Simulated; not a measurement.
# Bi2O4Br2Sr2, PBE: a self-consistent calculation at fixed positions

Program: an electronic-structure code (development build), plane waves with its own PAW datasets. The cell is a crystal's, with a point defect. It was generated, and needn't be a real material.

## Input

Lengths are in Å, energies in eV and positions fractional. Keys for the starting density, mixing and convergence are left out.

```yaml
crystal:
  lattice:
    - [5.982447, 0.165082, 0.066144]
    - [2.807689, -6.354547, -0.073751]
    - [-0.064749, -0.094057, -5.7174]
  atoms:
    - { symbol: Bi, position: [0.122715, 0.85254, 0.749606] }
    - { symbol: Bi, position: [0.949213, 0.157714, 0.247776] }
    - { symbol: O, position: [0.220625, 0.004209, 0.997269] }
    - { symbol: Br, position: [0.805565, 0.97098, 0.536154] }
    - { symbol: O, position: [0.783306, 0.012591, 0.032437] }
    - { symbol: O, position: [0.276735, 0.948385, 0.548051] }
    - { symbol: Br, position: [0.729499, 0.517963, 0.733146] }
    - { symbol: O, position: [0.256521, 0.510533, 0.245123] }
    - { symbol: Sr, position: [0.375269, 0.196098, 0.771303] }
    - { symbol: Sr, position: [0.614385, 0.782779, 0.209086] }
kpoints:
  mp_grid: { grid: [3, 3, 3], shift: [0.0, 0.0, 0.0] }
magnetization:
  spin_polarized: false
scf:
  occupations: { method: fermi_dirac }
  lower_state_search: "off"
hamiltonian:
  pseudopotentials: { kind: paw }
  xc: pbe
basis:
  ecutwfc: 420
```

## Result

- Free energy: -39713.3927 eV per cell, -3971.3393 eV per atom (its zero depends on the PAW datasets)
- Energy extrapolated to zero smearing: -39713.3747 eV per cell
- Valence electrons: 88
- k-points at the start of the run: 14
- Spin: not polarised

Electrons near each atom are the smooth valence density's integral over a sphere (radii in Å: Bi 1.40, O 0.95, Br 1.40, Sr 1.40). The spheres may overlap, only waves up to 11 Å⁻¹ are summed, and the values aren't ionic charges.

| Atom | Electrons |
|---|---|
| Bi 1 | 13.98 |
| Bi 2 | 12.91 |
| O 3 | 5.81 |
| Br 4 | 6.90 |
| O 5 | 5.69 |
| O 6 | 5.91 |
| Br 7 | 6.08 |
| O 8 | 5.33 |
| Sr 9 | 8.12 |
| Sr 10 | 8.05 |

Long-wave Fourier components of the smooth valence density, as the integral over the cell of the density times exp(-iG·r), in electrons:

| h k l | d, Å | Re | Im |
|---|---|---|---|
| 0 1 0 | 6.427 | 29.4 | 3.18 |
| 0 0 1 | 5.714 | 3.24 | 1.71 |
| 1 0 0 | 5.537 | 11.0 | -5.94 |
| 1 1 0 | 5.306 | 13.1 | -6.62 |
| 0 1 1 | 4.340 | -3.65 | 1.49 |
| 0 1 -1 | 4.204 | 8.44 | -6.11 |
| 1 0 -1 | 4.044 | -10.6 | 3.41 |
| 1 0 1 | 3.912 | 10.2 | -1.68 |
| 1 1 -1 | 3.899 | 1.59 | -0.18 |
| 1 1 1 | 3.878 | -3.60 | 1.72 |
| 1 -1 0 | 3.577 | 8.14 | -0.20 |
| 1 2 0 | 3.394 | 9.99 | -2.82 |
| 0 2 0 | 3.213 | 9.77 | 0.85 |
| 1 -1 -1 | 3.087 | -30.6 | 5.29 |

This state isn't known to be the ground state.
